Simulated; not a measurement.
# H4O4Pb4Br4, PBE: a self-consistent calculation at fixed positions

Program: an electronic-structure code (development build), plane waves with its own PAW datasets. The cell is strained, with displaced atoms. It was generated, and needn't be a real material.

## Input

Lengths are in Å, energies in eV and positions fractional. Keys for the starting density, mixing and convergence are left out.

```yaml
crystal:
  lattice:
    - [7.595696, 0.324879, -0.274587]
    - [0.179704, 4.175531, -0.030098]
    - [-0.372317, -0.073779, 10.364209]
  atoms:
    - { symbol: H, position: [0.296294, 0.255098, 0.386409] }
    - { symbol: H, position: [0.203934, 0.749022, 0.88744] }
    - { symbol: H, position: [0.800655, 0.246141, 0.119429] }
    - { symbol: H, position: [0.695945, 0.747222, 0.611663] }
    - { symbol: O, position: [0.368004, 0.245563, 0.460449] }
    - { symbol: O, position: [0.118515, 0.74458, 0.962439] }
    - { symbol: O, position: [0.872878, 0.253282, 0.040377] }
    - { symbol: O, position: [0.619068, 0.754677, 0.538205] }
    - { symbol: Pb, position: [0.190943, 0.254154, 0.082446] }
    - { symbol: Pb, position: [0.307731, 0.749593, 0.586893] }
    - { symbol: Pb, position: [0.694352, 0.265445, 0.420818] }
    - { symbol: Pb, position: [0.806753, 0.759351, 0.916022] }
    - { symbol: Br, position: [0.055496, 0.744792, 0.315368] }
    - { symbol: Br, position: [0.442699, 0.244317, 0.817122] }
    - { symbol: Br, position: [0.557294, 0.74496, 0.179026] }
    - { symbol: Br, position: [0.939895, 0.244187, 0.681357] }
kpoints:
  mp_grid: { grid: [3, 4, 2], shift: [0.5, 0.5, 0.5] }
magnetization:
  spin_polarized: false
scf:
  occupations: { method: fermi_dirac }
  lower_state_search: "off"
hamiltonian:
  pseudopotentials: { kind: paw }
  xc: pbe
basis:
  ecutwfc: 420
```

## Result

- Free energy: -61098.0469 eV per cell, -3818.6279 eV per atom (its zero depends on the PAW datasets)
- Energy extrapolated to zero smearing: -61098.0469 eV per cell
- Valence electrons: 112
- k-points at the start of the run: 12
- Spin: not polarised

Electrons near each atom are the smooth valence density's integral over a sphere (radii in Å: H 0.66, O 0.95, Pb 1.40, Br 1.40). The spheres may overlap, only waves up to 11 Å⁻¹ are summed, and the values aren't ionic charges.

| Atom | Electrons |
|---|---|
| H 1 | 1.22 |
| H 2 | 0.86 |
| H 3 | 0.92 |
| H 4 | 1.17 |
| O 5 | 5.84 |
| O 6 | 5.74 |
| O 7 | 5.75 |
| O 8 | 5.84 |
| Pb 9 | 11.78 |
| Pb 10 | 11.76 |
| Pb 11 | 11.76 |
| Pb 12 | 11.78 |
| Br 13 | 6.04 |
| Br 14 | 6.04 |
| Br 15 | 6.04 |
| Br 16 | 6.04 |

Long-wave Fourier components of the smooth valence density, as its integral over the cell times exp(-iG·r), in electrons:

| h k l | d, Å | Re | Im |
|---|---|---|---|
| 0 0 1 | 10.344 | 0.08 | 0.45 |
| 1 0 0 | 7.560 | 0.24 | 0.15 |
| 1 0 -1 | 6.322 | 21.7 | 0.69 |
| 1 0 1 | 5.907 | 21.4 | -0.38 |
| 0 0 2 | 5.172 | 27.7 | -0.83 |
| 1 0 -2 | 4.418 | 17.6 | 0.21 |
| 0 1 0 | 4.164 | -0.58 | 0.02 |
| 1 0 2 | 4.134 | -17.0 | 0.81 |
| 0 1 -1 | 3.876 | 10.2 | -0.96 |
| 0 1 1 | 3.850 | -9.22 | 1.61 |
| 1 1 0 | 3.786 | -0.10 | -0.37 |
| 2 0 0 | 3.780 | -16.9 | 0.16 |
| 2 0 -1 | 3.635 | 15.7 | -0.19 |
| 1 1 -1 | 3.607 | -14.7 | 1.30 |

This state isn't known to be the ground state.
